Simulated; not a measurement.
# LuB2Ir3, r2SCAN: a self-consistent calculation at fixed positions

Program: an electronic-structure code (development build), plane waves with its own PAW datasets. The cell is a known structure type with other elements put in, at an estimated volume. It was generated, and needn't be a real material.

## Input

Lengths are in Å, energies in eV and positions fractional. Keys for the starting density, mixing and convergence are left out.

```yaml
crystal:
  lattice:
    - [5.238797, 0.0, 0.0]
    - [-2.619399, 4.536932, 0.0]
    - [0.0, 0.0, 3.206241]
  atoms:
    - { symbol: Lu, position: [0.0, 0.0, 0.0] }
    - { symbol: B, position: [0.3333, 0.6667, 0.0] }
    - { symbol: B, position: [0.6666, 0.3333, 0.0] }
    - { symbol: Ir, position: [0.5, 0.0, 0.5] }
    - { symbol: Ir, position: [0.5, 0.5, 0.5] }
    - { symbol: Ir, position: [0.0, 0.5, 0.5] }
kpoints:
  mp_grid: { grid: [4, 4, 6], shift: [0.0, 0.0, 0.5] }
magnetization:
  spin_polarized: false
scf:
  occupations: { method: fermi_dirac, width: 0.1295 }
  lower_state_search: "off"
hamiltonian:
  pseudopotentials: { kind: paw }
  xc: r2scan
basis:
  ecutwfc: 500
```

## Result

- Free energy: -50907.2107 eV per cell, -8484.5351 eV per atom (its zero depends on the PAW datasets)
- Energy extrapolated to zero smearing: -50907.1616 eV per cell
- Valence electrons: 82
- k-points at the start of the run: 21
- Spin: not polarised

Electrons near each atom are the smooth valence density's integral over a sphere (radii in Å: Lu 1.40, B 1.15, Ir 1.40). The spheres may overlap, only waves up to 11 Å⁻¹ are summed, and the values aren't ionic charges.

| Atom | Electrons |
|---|---|
| Lu 1 | 22.95 |
| B 2 | 3.24 |
| B 3 | 3.24 |
| Ir 4 | 16.57 |
| Ir 5 | 16.57 |
| Ir 6 | 16.57 |

Long-wave Fourier components of the smooth valence density, as the integral over the cell of the density times exp(-iG·r), in electrons:

| h k l | d, Å | Re | Im |
|---|---|---|---|
| 0 1 0 | 4.537 | 5.31 | 0.00 |
| 1 0 0 | 4.537 | 5.31 | 0.00 |
| 1 -1 0 | 4.537 | 5.31 | 0.00 |
| 0 0 1 | 3.206 | -11.0 | 0.00 |
| 1 1 0 | 2.619 | 9.06 | 0.00 |
| 1 -2 0 | 2.619 | 9.06 | 0.00 |
| 2 -1 0 | 2.619 | 9.06 | 0.00 |
| 0 1 1 | 2.618 | 23.2 | 0.00 |
| 0 1 -1 | 2.618 | 23.2 | 0.00 |
| 1 0 1 | 2.618 | 23.2 | 0.00 |
| 1 0 -1 | 2.618 | 23.2 | 0.00 |
| 1 -1 1 | 2.618 | 23.2 | 0.00 |
| 1 -1 -1 | 2.618 | 23.2 | 0.00 |
| 0 2 0 | 2.268 | 34.4 | 0.00 |

This state isn't known to be the ground state.
